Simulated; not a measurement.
# Al8CoCe2, PBE: a self-consistent calculation at fixed positions

Program: an electronic-structure code (development build), plane waves with its own PAW datasets. The cell is a known structure type with other elements put in, then strained and with its atoms displaced. It was generated, and needn't be a real material.

## Input

Lengths are in Å, energies in eV and positions fractional. Keys for the starting density, mixing and convergence are left out.

```yaml
crystal:
  lattice:
    - [3.959043, 0.000433, -0.033987]
    - [0.000433, 4.001126, -0.005171]
    - [-0.089736, -0.013652, 10.648139]
  atoms:
    - { symbol: Al, position: [0.005229, 0.493588, 0.50419] }
    - { symbol: Al, position: [0.5252, 0.00692, 0.506675] }
    - { symbol: Al, position: [0.51203, 0.498081, 0.295364] }
    - { symbol: Al, position: [0.499225, 0.512997, 0.695347] }
    - { symbol: Co, position: [0.976129, 0.017189, 0.009657] }
    - { symbol: Ce, position: [0.964687, 0.971151, 0.301958] }
    - { symbol: Ce, position: [0.995843, 0.989154, 0.696429] }
    - { symbol: Al, position: [0.958159, 0.450944, 0.123885] }
    - { symbol: Al, position: [0.460227, 0.984084, 0.123078] }
    - { symbol: Al, position: [0.011606, 0.490168, 0.883402] }
    - { symbol: Al, position: [0.502361, 0.963719, 0.877832] }
kpoints:
  mp_grid: { grid: [5, 5, 2], shift: [0.0, 0.5, 0.5] }
magnetization:
  spin_polarized: false
scf:
  occupations: { method: gaussian, width: 0.0931 }
  lower_state_search: "off"
hamiltonian:
  pseudopotentials: { kind: paw }
  xc: pbe
basis:
  ecutwfc: 420
```

## Result

- Free energy: -22577.8327 eV per cell, -2052.5302 eV per atom (its zero depends on the PAW datasets)
- Energy extrapolated to zero smearing: -22577.8123 eV per cell
- Valence electrons: 65
- k-points at the start of the run: 25
- Spin: not polarised

Electrons near each atom are the smooth valence density's integral over a sphere (radii in Å: Al 1.40, Co 1.39, Ce 1.40). The spheres may overlap, only waves up to 11 Å⁻¹ are summed, and the values aren't ionic charges.

| Atom | Electrons |
|---|---|
| Al 1 | 2.33 |
| Al 2 | 2.36 |
| Al 3 | 2.52 |
| Al 4 | 2.49 |
| Co 5 | 17.44 |
| Ce 6 | 9.90 |
| Ce 7 | 9.90 |
| Al 8 | 2.80 |
| Al 9 | 2.67 |
| Al 10 | 2.51 |
| Al 11 | 2.54 |

Long-wave Fourier components of the smooth valence density, as its integral over the cell times exp(-iG·r), in electrons:

| h k l | d, Å | Re | Im |
|---|---|---|---|
| 0 0 1 | 10.647 | 10.1 | -1.01 |
| 0 0 2 | 5.324 | 2.48 | -2.48 |
| 0 1 0 | 4.001 | 25.5 | 0.09 |
| 1 0 0 | 3.959 | 25.2 | 4.06 |
| 0 1 -1 | 3.749 | 10.3 | -1.29 |
| 0 1 1 | 3.742 | 10.7 | -2.80 |
| 1 0 -1 | 3.731 | 8.96 | 2.12 |
| 1 0 1 | 3.690 | 11.8 | 0.63 |
| 0 0 3 | 3.549 | 20.7 | -1.90 |
| 1 0 -2 | 3.203 | 6.51 | 2.64 |
| 0 1 -2 | 3.202 | 6.85 | -0.85 |
| 0 1 2 | 3.195 | 5.34 | -4.29 |
| 1 0 2 | 3.151 | 5.86 | -0.66 |
| 1 1 0 | 2.814 | 18.3 | 1.97 |

This state isn't known to be the ground state.
